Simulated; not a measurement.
# Pd4V2Ca4, LDA with spin-orbit coupling: a self-consistent calculation at fixed positions

Program: an electronic-structure code (development build), plane waves with its own PAW datasets. The cell is a known structure type with other elements put in, at an estimated volume. It was generated, and needn't be a real material.

## Input

Lengths are in Å, energies in eV and positions fractional. Keys for the starting density, mixing and convergence are left out.

```yaml
crystal:
  lattice:
    - [0.0, 5.747779, 0.0]
    - [4.991893, -2.873889, 0.0]
    - [1.675396, 0.0, -7.532352]
  atoms:
    - { symbol: Pd, position: [0.25821, 0.2537, 0.99652] }
    - { symbol: Pd, position: [0.00451, 0.7463, 0.50348] }
    - { symbol: Pd, position: [0.74179, 0.7463, 0.00348] }
    - { symbol: Pd, position: [0.99549, 0.2537, 0.49652] }
    - { symbol: V, position: [0.11899, 0.0, 0.75] }
    - { symbol: V, position: [0.88101, 0.0, 0.25] }
    - { symbol: Ca, position: [0.48, 0.6998, 0.64933] }
    - { symbol: Ca, position: [0.7802, 0.3002, 0.85067] }
    - { symbol: Ca, position: [0.52, 0.3002, 0.35067] }
    - { symbol: Ca, position: [0.2198, 0.6998, 0.14933] }
kpoints:
  mp_grid: { grid: [4, 4, 3], shift: [0.0, 0.0, 0.5] }
magnetization:
  noncollinear: true
  spin_orbit: true
scf:
  occupations: { method: fermi_dirac, width: 0.0695 }
hamiltonian:
  pseudopotentials: { kind: paw_fr }
  xc: lda
basis:
  ecutwfc: 420
```

## Result

- Free energy: -40199.9931 eV per cell, -4019.9993 eV per atom (its zero depends on the PAW datasets)
- Energy extrapolated to zero smearing: -40199.8835 eV per cell
- Valence electrons: 138
- k-points at the start of the run: 17
- Spin: spinor wavefunctions, with every site's spin moment under 0.01 μB

Electrons near each atom are the smooth valence density's integral over a sphere (radii in Å: Pd 1.40, V 1.40, Ca 1.40). The spheres may overlap, only waves up to 11 Å⁻¹ are summed, and the values aren't ionic charges.

| Atom | Electrons |
|---|---|
| Pd 1 | 17.36 |
| Pd 2 | 17.36 |
| Pd 3 | 17.36 |
| Pd 4 | 17.36 |
| V 5 | 12.14 |
| V 6 | 12.14 |
| Ca 7 | 8.49 |
| Ca 8 | 8.49 |
| Ca 9 | 8.49 |
| Ca 10 | 8.49 |

Long-wave Fourier components of the smooth valence density, as its integral over the cell times exp(-iG·r), in electrons:

| h k l | d, Å | Re | Im |
|---|---|---|---|
| 1 0 0 | 4.951 | 32.3 | 0.00 |
| 1 -1 0 | 4.951 | 32.3 | 0.00 |
| 0 1 0 | 4.873 | 10.6 | 0.00 |
| 1 -1 -1 | 4.364 | 15.9 | 0.00 |
| 1 0 1 | 4.364 | -15.9 | 0.00 |
| 1 0 -1 | 3.942 | -24.1 | 0.00 |
| 1 -1 1 | 3.942 | 24.1 | 0.00 |
| 0 0 2 | 3.766 | 27.0 | 0.00 |
| 0 1 2 | 3.353 | 7.71 | 0.00 |
| 1 0 2 | 3.171 | 1.82 | 0.00 |
| 1 -1 -2 | 3.171 | 1.82 | 0.00 |
| 2 -1 0 | 2.874 | -3.62 | 0.00 |
| 1 0 -2 | 2.850 | 22.3 | 0.00 |
| 1 -1 2 | 2.850 | 22.3 | 0.00 |

This state isn't known to be the ground state.
